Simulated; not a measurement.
# Ce4P4, BLYP: a self-consistent calculation at fixed positions

Program: an electronic-structure code (development build), plane waves with its own PAW datasets. The cell is strained, with displaced atoms. It was generated, and needn't be a real material.

## Input

Lengths are in Å, energies in eV and positions fractional. Keys for the starting density, mixing and convergence are left out.

```yaml
crystal:
  lattice:
    - [0.024539, -0.000296, 6.061345]
    - [5.847132, 0.118694, 0.024539]
    - [3.054529, 5.968962, 3.042646]
  atoms:
    - { symbol: Ce, position: [0.995688, 0.010905, 0.004524] }
    - { symbol: Ce, position: [0.504479, 0.517649, 0.000134] }
    - { symbol: Ce, position: [0.747308, 0.256458, 0.478287] }
    - { symbol: Ce, position: [0.252165, 0.737452, 0.49257] }
    - { symbol: P, position: [0.263202, 0.245413, 0.506071] }
    - { symbol: P, position: [0.760401, 0.743536, 0.497546] }
    - { symbol: P, position: [0.471495, 0.991287, 0.016298] }
    - { symbol: P, position: [0.994287, 0.46991, 0.004668] }
kpoints:
  mp_grid: { grid: [4, 4, 3], shift: [0.0, 0.0, 0.5] }
magnetization:
  spin_polarized: false
scf:
  occupations: { method: fermi_dirac }
  lower_state_search: "off"
hamiltonian:
  pseudopotentials: { kind: paw }
  xc: blyp
basis:
  ecutwfc: 420
```

## Result

- Free energy: -29430.0541 eV per cell, -3678.7568 eV per atom (its zero depends on the PAW datasets)
- Energy extrapolated to zero smearing: -29429.6093 eV per cell
- Valence electrons: 68
- k-points at the start of the run: 26
- Spin: not polarised

Electrons near each atom are the smooth valence density's integral over a sphere (radii in Å: Ce 1.40, P 1.39). The spheres may overlap, only waves up to 11 Å⁻¹ are summed, and the values aren't ionic charges.

| Atom | Electrons |
|---|---|
| Ce 1 | 9.33 |
| Ce 2 | 9.29 |
| Ce 3 | 9.31 |
| Ce 4 | 9.31 |
| P 5 | 4.60 |
| P 6 | 4.59 |
| P 7 | 4.59 |
| P 8 | 4.64 |

Long-wave Fourier components of the smooth valence density, as the integral over the cell of the density times exp(-iG·r), in electrons:

| h k l | d, Å | Re | Im |
|---|---|---|---|
| 0 0 1 | 5.906 | 0.06 | -2.39 |
| 1 0 0 | 5.393 | -0.28 | -0.07 |
| 1 0 1 | 5.392 | 1.34 | 0.04 |
| 0 1 1 | 5.324 | 0.58 | -0.65 |
| 0 1 0 | 5.155 | -0.95 | -0.18 |
| 1 1 1 | 4.224 | 0.08 | -4.53 |
| 1 -1 0 | 4.190 | 0.01 | 0.91 |
| 1 1 2 | 3.484 | 12.6 | 0.77 |
| 1 -1 -1 | 3.465 | 12.8 | 0.18 |
| 1 1 0 | 3.390 | 12.6 | -1.69 |
| 1 -1 1 | 3.371 | 12.4 | 2.60 |
| 0 1 2 | 3.328 | 0.02 | -0.67 |
| 1 0 -1 | 3.302 | -0.31 | -0.02 |
| 1 0 2 | 3.301 | -1.38 | -0.18 |

This state isn't known to be the ground state. Spin polarisation was switched off, and a magnetic state may lie much lower.
